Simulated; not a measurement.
# ZrSn, PBEsol: a self-consistent calculation at fixed positions

Program: an electronic-structure code (development build), plane waves with its own PAW datasets. The cell is a crystal's, with a point defect. It was generated, and needn't be a real material.

## Input

Lengths are in Å, energies in eV and positions fractional. Keys for the starting density, mixing and convergence are left out.

```yaml
crystal:
  lattice:
    - [-0.129035, 3.194678, 3.095453]
    - [3.048294, -0.06824, 3.034657]
    - [3.034998, 3.120587, -0.054945]
  atoms:
    - { symbol: Zr, position: [0.935082, 0.008577, 0.01711] }
    - { symbol: Sn, position: [0.242166, 0.288364, 0.222683] }
kpoints:
  mp_grid: { grid: [5, 5, 5], shift: [0.5, 0.0, 0.5] }
magnetization:
  spin_polarized: false
scf:
  occupations: { method: fermi_dirac, width: 0.0194 }
  lower_state_search: "off"
hamiltonian:
  pseudopotentials: { kind: paw }
  xc: pbesol
basis:
  ecutwfc: 420
```

## Result

- Free energy: -10076.7860 eV per cell, -5038.3930 eV per atom (its zero depends on the PAW datasets)
- Energy extrapolated to zero smearing: -10076.7858 eV per cell
- Valence electrons: 26
- k-points at the start of the run: 63
- Spin: not polarised

Electrons near each atom are the smooth valence density's integral over a sphere (radii in Å: Zr 1.40, Sn 1.40). The spheres may overlap, only waves up to 11 Å⁻¹ are summed, and the values aren't ionic charges.

| Atom | Electrons |
|---|---|
| Zr 1 | 10.06 |
| Sn 2 | 12.67 |

Long-wave Fourier components of the smooth valence density, as its integral over the cell times exp(-iG·r), in electrons:

| h k l | d, Å | Re | Im |
|---|---|---|---|
| 1 0 0 | 3.715 | 7.06 | -6.79 |
| 0 1 0 | 3.618 | 4.75 | -9.59 |
| 0 0 1 | 3.602 | 8.63 | -10.1 |
| 1 1 1 | 3.515 | 6.86 | 11.0 |
| 1 0 1 | 3.189 | -2.39 | -0.04 |
| 0 1 1 | 3.102 | -2.38 | -0.40 |
| 1 1 0 | 3.091 | -2.54 | 3.70 |
| 1 -1 0 | 2.276 | 9.37 | 3.52 |
| 1 0 -1 | 2.232 | 9.36 | 1.22 |
| 2 1 1 | 2.220 | 9.00 | 2.56 |
| 0 1 -1 | 2.219 | 9.35 | -2.17 |
| 1 1 2 | 2.175 | 9.55 | 1.41 |
| 1 2 1 | 2.150 | 9.15 | -0.75 |
| 2 0 1 | 1.944 | 0.97 | 6.62 |

This state isn't known to be the ground state.
